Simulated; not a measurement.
# ThCl6Cs2, a composed functional: a self-consistent calculation at fixed positions

Program: an electronic-structure code (development build), plane waves with its own PAW datasets. The cell is a known structure type with other elements put in, at an estimated volume, with no exact symmetry. It was generated, and needn't be a real material.

## Input

Lengths are in Å, energies in eV and positions fractional. Keys for the starting density, mixing and convergence are left out.

```yaml
crystal:
  lattice:
    - [7.69986519, -0.01957275, -0.03831238]
    - [-3.86688348, 6.65565143, -0.1053308]
    - [-0.03038227, -0.11399202, 5.97151928]
  atoms:
    - { symbol: Th, position: [0.018072, 0.014139, 0.001681] }
    - { symbol: Cl, position: [0.178254, 0.828889, 0.257218] }
    - { symbol: Cl, position: [0.173283, 0.353005, 0.264311] }
    - { symbol: Cl, position: [0.641801, 0.828059, 0.260893] }
    - { symbol: Cl, position: [0.814928, 0.170572, 0.753739] }
    - { symbol: Cl, position: [0.368685, 0.187435, 0.752127] }
    - { symbol: Cl, position: [0.826642, 0.649775, 0.746602] }
    - { symbol: Cs, position: [0.327874, 0.665591, 0.746378] }
    - { symbol: Cs, position: [0.661913, 0.330355, 0.256834] }
kpoints:
  mp_grid: { grid: [3, 3, 3], shift: [0.5, 0.5, 0.5] }
magnetization:
  spin_polarized: false
scf:
  occupations: { method: fermi_dirac }
  lower_state_search: "off"
hamiltonian:
  pseudopotentials: { kind: paw }
  xc: { exchange: { slater: 0.36, rpw86: 0.64 }, correlation: lda }
basis:
  ecutwfc: 420
```

## Result

- Free energy: -31156.8759 eV per cell, -3461.8751 eV per atom (its zero depends on the PAW datasets)
- Energy extrapolated to zero smearing: -31156.8759 eV per cell
- Valence electrons: 72
- k-points at the start of the run: 14
- Spin: not polarised

Electrons near each atom are the smooth valence density's integral over a sphere (radii in Å: Th 1.40, Cl 1.28, Cs 1.40). The spheres may overlap, only waves up to 11 Å⁻¹ are summed, and the values aren't ionic charges.

| Atom | Electrons |
|---|---|
| Th 1 | 8.37 |
| Cl 2 | 6.21 |
| Cl 3 | 6.23 |
| Cl 4 | 6.18 |
| Cl 5 | 6.20 |
| Cl 6 | 6.21 |
| Cl 7 | 6.21 |
| Cs 8 | 6.67 |
| Cs 9 | 6.67 |

Long-wave Fourier components of the smooth valence density, as its integral over the cell times exp(-iG·r), in electrons:

| h k l | d, Å | Re | Im |
|---|---|---|---|
| 1 -1 0 | 6.677 | 4.93 | -0.35 |
| 1 0 0 | 6.646 | 4.80 | -0.77 |
| 0 1 0 | 6.642 | 5.93 | -1.01 |
| 0 0 1 | 5.968 | 6.87 | -0.06 |
| 0 1 -1 | 4.525 | 5.87 | -0.33 |
| 1 0 -1 | 4.503 | 8.38 | -0.35 |
| 1 -1 1 | 4.472 | 8.03 | -0.68 |
| 1 -1 -1 | 4.427 | 4.84 | -0.32 |
| 1 0 1 | 4.380 | 4.69 | -0.72 |
| 0 1 1 | 4.358 | 7.91 | -1.48 |
| 2 -1 0 | 3.850 | 5.61 | -0.49 |
| 1 -2 0 | 3.848 | 5.32 | 0.70 |
| 1 1 0 | 3.830 | 5.36 | 0.27 |
| 2 -2 0 | 3.338 | -11.8 | -0.73 |

This state isn't known to be the ground state.
